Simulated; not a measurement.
# Ir3Hf, PBE: a self-consistent calculation at fixed positions

Program: an electronic-structure code (development build), plane waves with its own PAW datasets. The cell is a crystal's, with a point defect. It was generated, and needn't be a real material.

## Input

Lengths are in Å, energies in eV and positions fractional. Keys for the starting density, mixing and convergence are left out.

```yaml
crystal:
  lattice:
    - [3.938537, 0.044011, -0.015287]
    - [0.044011, 4.033801, -0.035493]
    - [-0.015287, -0.035493, 4.068232]
  atoms:
    - { symbol: Ir, position: [0.01296, 0.548453, 0.480078] }
    - { symbol: Hf, position: [0.48866, 0.967169, 0.523479] }
    - { symbol: Ir, position: [0.506365, 0.46872, 0.019305] }
    - { symbol: Ir, position: [0.968652, 0.008233, 0.98384] }
kpoints:
  mp_grid: { grid: [5, 5, 5], shift: [0.0, 0.0, 0.5] }
magnetization:
  spin_polarized: false
scf:
  occupations: { method: fermi_dirac }
  lower_state_search: "off"
hamiltonian:
  pseudopotentials: { kind: paw }
  xc: pbe
basis:
  ecutwfc: 420
```

## Result

- Free energy: -51529.6118 eV per cell, -12882.4030 eV per atom (its zero depends on the PAW datasets)
- Energy extrapolated to zero smearing: -51529.5604 eV per cell
- Valence electrons: 77
- k-points at the start of the run: 63
- Spin: not polarised

Electrons near each atom are the smooth valence density's integral over a sphere (radii in Å: Ir 1.40, Hf 1.40). The spheres may overlap, only waves up to 11 Å⁻¹ are summed, and the values aren't ionic charges.

| Atom | Electrons |
|---|---|
| Ir 1 | 16.12 |
| Hf 2 | 24.31 |
| Ir 3 | 16.06 |
| Ir 4 | 16.08 |

Long-wave Fourier components of the smooth valence density, as its integral over the cell times exp(-iG·r), in electrons:

| h k l | d, Å | Re | Im |
|---|---|---|---|
| 0 0 1 | 4.068 | -7.80 | 1.22 |
| 0 1 0 | 4.033 | 8.30 | 4.88 |
| 1 0 0 | 3.938 | -8.12 | 0.46 |
| 0 1 -1 | 2.889 | -6.84 | -14.4 |
| 1 1 0 | 2.849 | -6.24 | 1.81 |
| 1 0 -1 | 2.840 | 7.13 | 5.71 |
| 0 1 1 | 2.839 | -7.45 | -2.93 |
| 1 0 1 | 2.819 | 7.00 | 2.58 |
| 1 -1 0 | 2.787 | -7.48 | 0.30 |
| 1 1 -1 | 2.353 | 34.0 | 4.65 |
| 1 1 1 | 2.314 | 35.1 | 1.98 |
| 1 -1 1 | 2.306 | 33.7 | -1.52 |
| 1 -1 -1 | 2.292 | 35.1 | 1.10 |
| 0 0 2 | 2.034 | 28.9 | -2.34 |

This state isn't known to be the ground state.
